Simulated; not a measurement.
# Ru2S4La2, a composed functional: a self-consistent calculation at fixed positions

Program: an electronic-structure code (development build), plane waves with its own PAW datasets. The cell is a known structure type with other elements put in, at an estimated volume. It was generated, and needn't be a real material.

## Input

Lengths are in Å, energies in eV and positions fractional. Keys for the starting density, mixing and convergence are left out.

```yaml
crystal:
  lattice:
    - [4.161223, 0.0, 0.0]
    - [0.0, 4.161223, 0.0]
    - [0.0, 0.0, 9.785815]
  atoms:
    - { symbol: Ru, position: [0.75, 0.25, 0.0] }
    - { symbol: Ru, position: [0.25, 0.75, 0.0] }
    - { symbol: S, position: [0.25, 0.25, 0.1694] }
    - { symbol: S, position: [0.75, 0.75, 0.8306] }
    - { symbol: La, position: [0.25, 0.25, 0.75315] }
    - { symbol: La, position: [0.75, 0.75, 0.24685] }
    - { symbol: S, position: [0.75, 0.25, 0.5] }
    - { symbol: S, position: [0.25, 0.75, 0.5] }
kpoints:
  mp_grid: { grid: [3, 3, 1], shift: [0, 0, 0] }
magnetization:
  spin_polarized: false
scf:
  occupations: { method: fermi_dirac }
hamiltonian:
  pseudopotentials: { kind: paw }
  xc:
    exchange: pbe
    correlation: pbe
    exx: { coeff: 0.288, omega: 0.334 }
basis:
  ecutwfc: 420
```

## Result

The hybrid ran on the mesh above. Its free energy and density were then corrected to a 4×4×2 mesh, by adding the change that a PBE run showed between the two meshes.

- Free energy: -27888.2755 eV per cell, -3486.0344 eV per atom (its zero depends on the PAW datasets)
- Valence electrons: 78
- k-points at the start of the run: 3
- Spin: not polarised

Electrons near each atom are the smooth valence density's integral over a sphere (radii in Å: Ru 1.40, S 1.32, La 1.40). The spheres may overlap, only waves up to 11 Å⁻¹ are summed, and the values aren't ionic charges.

| Atom | Electrons |
|---|---|
| Ru 1 | 15.04 |
| Ru 2 | 15.04 |
| S 3 | 5.34 |
| S 4 | 5.34 |
| La 5 | 8.14 |
| La 6 | 8.14 |
| S 7 | 5.05 |
| S 8 | 5.05 |

Long-wave Fourier components of the smooth valence density, as its integral over the cell times exp(-iG·r), in electrons:

| h k l | d, Å | Re | Im |
|---|---|---|---|
| 0 0 1 | 9.786 | 25.0 | 0.00 |
| 0 0 2 | 4.893 | 16.3 | 0.00 |
| 0 1 1 | 3.829 | 4.90 | 0.00 |
| 0 1 -1 | 3.829 | -4.90 | 0.00 |
| 1 0 1 | 3.829 | 4.90 | 0.00 |
| 1 0 -1 | 3.829 | -4.90 | 0.00 |
| 0 0 3 | 3.262 | 8.35 | 0.00 |
| 0 1 2 | 3.170 | -4.27 | 0.00 |
| 0 1 -2 | 3.170 | 4.27 | 0.00 |
| 1 0 2 | 3.170 | -4.27 | 0.00 |
| 1 0 -2 | 3.170 | 4.27 | 0.00 |
| 1 1 0 | 2.942 | 11.3 | 0.00 |
| 1 -1 0 | 2.942 | -11.3 | 0.00 |
| 1 1 1 | 2.818 | 11.3 | 0.00 |

This state isn't known to be the ground state.
